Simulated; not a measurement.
# Nb2O10P2, a composed functional: a self-consistent calculation at fixed positions

Program: an electronic-structure code (development build), plane waves with its own PAW datasets. The cell is strained, with displaced atoms. It was generated, and needn't be a real material.

## Input

Lengths are in Å, energies in eV and positions fractional. Keys for the starting density, mixing and convergence are left out.

```yaml
crystal:
  lattice:
    - [6.508876, 0.042204, -0.064359]
    - [0.042204, 6.546052, 0.088462]
    - [-0.04142, 0.056933, 4.266441]
  atoms:
    - { symbol: Nb, position: [0.244615, 0.237947, 0.759023] }
    - { symbol: Nb, position: [0.764922, 0.748818, 0.208438] }
    - { symbol: O, position: [0.252287, 0.253125, 0.213905] }
    - { symbol: O, position: [0.759641, 0.73827, 0.787679] }
    - { symbol: P, position: [0.25442, 0.75607, 0.504306] }
    - { symbol: P, position: [0.759796, 0.230214, 0.48] }
    - { symbol: O, position: [0.75108, 0.441392, 0.276875] }
    - { symbol: O, position: [0.057322, 0.74407, 0.279199] }
    - { symbol: O, position: [0.759149, 0.060446, 0.270368] }
    - { symbol: O, position: [0.450794, 0.752662, 0.28533] }
    - { symbol: O, position: [0.238072, 0.551033, 0.695172] }
    - { symbol: O, position: [0.563872, 0.257222, 0.689629] }
    - { symbol: O, position: [0.249078, 0.934526, 0.72362] }
    - { symbol: O, position: [0.948162, 0.24957, 0.71507] }
kpoints:
  mp_grid: { grid: [3, 3, 4], shift: [0.0, 0.5, 0.5] }
magnetization:
  spin_polarized: false
scf:
  occupations: { method: gaussian, width: 0.0383 }
  lower_state_search: "off"
hamiltonian:
  pseudopotentials: { kind: paw }
  xc: { exchange: r2scan, correlation: pbe }
basis:
  ecutwfc: 500
```

## Result

- Free energy: -16340.6343 eV per cell, -1167.1882 eV per atom (its zero depends on the PAW datasets)
- Energy extrapolated to zero smearing: -16340.6343 eV per cell
- Valence electrons: 96
- k-points at the start of the run: 18
- Spin: not polarised

Electrons near each atom are the smooth valence density's integral over a sphere (radii in Å: Nb 1.40, O 0.95, P 1.39). The spheres may overlap, only waves up to 11 Å⁻¹ are summed, and the values aren't ionic charges.

| Atom | Electrons |
|---|---|
| Nb 1 | 11.47 |
| Nb 2 | 11.80 |
| O 3 | 5.64 |
| O 4 | 5.73 |
| P 5 | 9.07 |
| P 6 | 9.39 |
| O 7 | 5.89 |
| O 8 | 5.95 |
| O 9 | 6.06 |
| O 10 | 5.88 |
| O 11 | 5.94 |
| O 12 | 5.89 |
| O 13 | 6.00 |
| O 14 | 5.95 |

Long-wave Fourier components of the smooth valence density, as its integral over the cell times exp(-iG·r), in electrons:

| h k l | d, Å | Re | Im |
|---|---|---|---|
| 0 1 0 | 6.544 | 0.07 | -0.08 |
| 1 0 0 | 6.508 | 2.56 | 0.28 |
| 1 1 0 | 4.645 | -8.38 | -0.23 |
| 1 -1 0 | 4.584 | 8.08 | -1.24 |
| 0 0 1 | 4.265 | -9.25 | -0.61 |
| 0 1 1 | 3.618 | 18.0 | 2.48 |
| 1 0 -1 | 3.600 | -17.6 | 1.86 |
| 1 0 1 | 3.535 | 19.2 | 2.54 |
| 0 1 -1 | 3.530 | -16.3 | 1.87 |
| 0 2 0 | 3.272 | -31.7 | -1.24 |
| 2 0 0 | 3.254 | -31.0 | 0.76 |
| 1 -1 -1 | 3.175 | 10.1 | -0.99 |
| 1 1 1 | 3.149 | -8.56 | -1.33 |
| 1 1 -1 | 3.134 | -12.0 | -0.53 |

This state isn't known to be the ground state.
